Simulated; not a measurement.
# Nb6S8, PBE: a self-consistent calculation at fixed positions

Program: an electronic-structure code (development build), plane waves with its own PAW datasets. The cell is a known structure type with other elements put in, then strained and with its atoms displaced. It was generated, and needn't be a real material.

## Input

Lengths are in Å, energies in eV and positions fractional. Keys for the starting density, mixing and convergence are left out.

```yaml
crystal:
  lattice:
    - [9.404075, 0.052886, 0.028424]
    - [-4.656237, 8.036539, -0.094763]
    - [0.010298, -0.033699, 3.438055]
  atoms:
    - { symbol: Nb, position: [0.496684, 0.128621, 0.245044] }
    - { symbol: Nb, position: [0.346467, 0.484176, 0.752132] }
    - { symbol: Nb, position: [0.883721, 0.37783, 0.249926] }
    - { symbol: Nb, position: [0.519868, 0.885397, 0.697685] }
    - { symbol: Nb, position: [0.635132, 0.51458, 0.21042] }
    - { symbol: Nb, position: [0.112589, 0.629051, 0.713218] }
    - { symbol: S, position: [0.367881, 0.307792, 0.252996] }
    - { symbol: S, position: [0.051735, 0.348301, 0.763296] }
    - { symbol: S, position: [0.687779, 0.050258, 0.247559] }
    - { symbol: S, position: [0.663873, 0.699066, 0.74673] }
    - { symbol: S, position: [0.96347, 0.653034, 0.253056] }
    - { symbol: S, position: [0.297448, 0.956602, 0.760325] }
    - { symbol: S, position: [0.334635, 0.67558, 0.249603] }
    - { symbol: S, position: [0.676661, 0.343357, 0.74437] }
kpoints:
  mp_grid: { grid: [3, 3, 5], shift: [0.5, 0.5, 0.0] }
magnetization:
  spin_polarized: false
scf:
  occupations: { method: fermi_dirac, width: 0.0217 }
  lower_state_search: "off"
hamiltonian:
  pseudopotentials: { kind: paw }
  xc: pbe
basis:
  ecutwfc: 420
```

## Result

- Free energy: -34543.4631 eV per cell, -2467.3902 eV per atom (its zero depends on the PAW datasets)
- Energy extrapolated to zero smearing: -34543.4597 eV per cell
- Valence electrons: 126
- k-points at the start of the run: 23
- Spin: not polarised

Electrons near each atom are the smooth valence density's integral over a sphere (radii in Å: Nb 1.40, S 1.32). The spheres may overlap, only waves up to 11 Å⁻¹ are summed, and the values aren't ionic charges.

| Atom | Electrons |
|---|---|
| Nb 1 | 11.79 |
| Nb 2 | 11.58 |
| Nb 3 | 11.81 |
| Nb 4 | 11.77 |
| Nb 5 | 11.81 |
| Nb 6 | 11.88 |
| S 7 | 5.71 |
| S 8 | 5.69 |
| S 9 | 5.87 |
| S 10 | 5.60 |
| S 11 | 5.86 |
| S 12 | 5.53 |
| S 13 | 5.76 |
| S 14 | 5.81 |

Long-wave Fourier components of the smooth valence density, as the integral over the cell of the density times exp(-iG·r), in electrons:

| h k l | d, Å | Re | Im |
|---|---|---|---|
| 1 0 0 | 8.163 | -24.9 | 0.72 |
| 1 -1 0 | 8.083 | -28.2 | -0.99 |
| 0 1 0 | 8.061 | -27.7 | -0.28 |
| 2 -1 0 | 4.702 | -4.32 | -0.46 |
| 1 1 0 | 4.689 | -9.10 | 2.21 |
| 1 -2 0 | 4.643 | -5.08 | 0.29 |
| 2 0 0 | 4.082 | 10.1 | -2.72 |
| 2 -2 0 | 4.041 | 9.60 | 0.19 |
| 0 2 0 | 4.031 | 12.4 | 0.47 |
| 0 0 1 | 3.438 | -1.85 | -0.49 |
| 0 1 -1 | 3.185 | 13.8 | -3.04 |
| 1 -1 1 | 3.181 | -13.1 | -1.68 |
| 1 0 -1 | 3.173 | -17.1 | -0.01 |
| 1 0 1 | 3.163 | 16.7 | 3.48 |

This state isn't known to be the ground state.
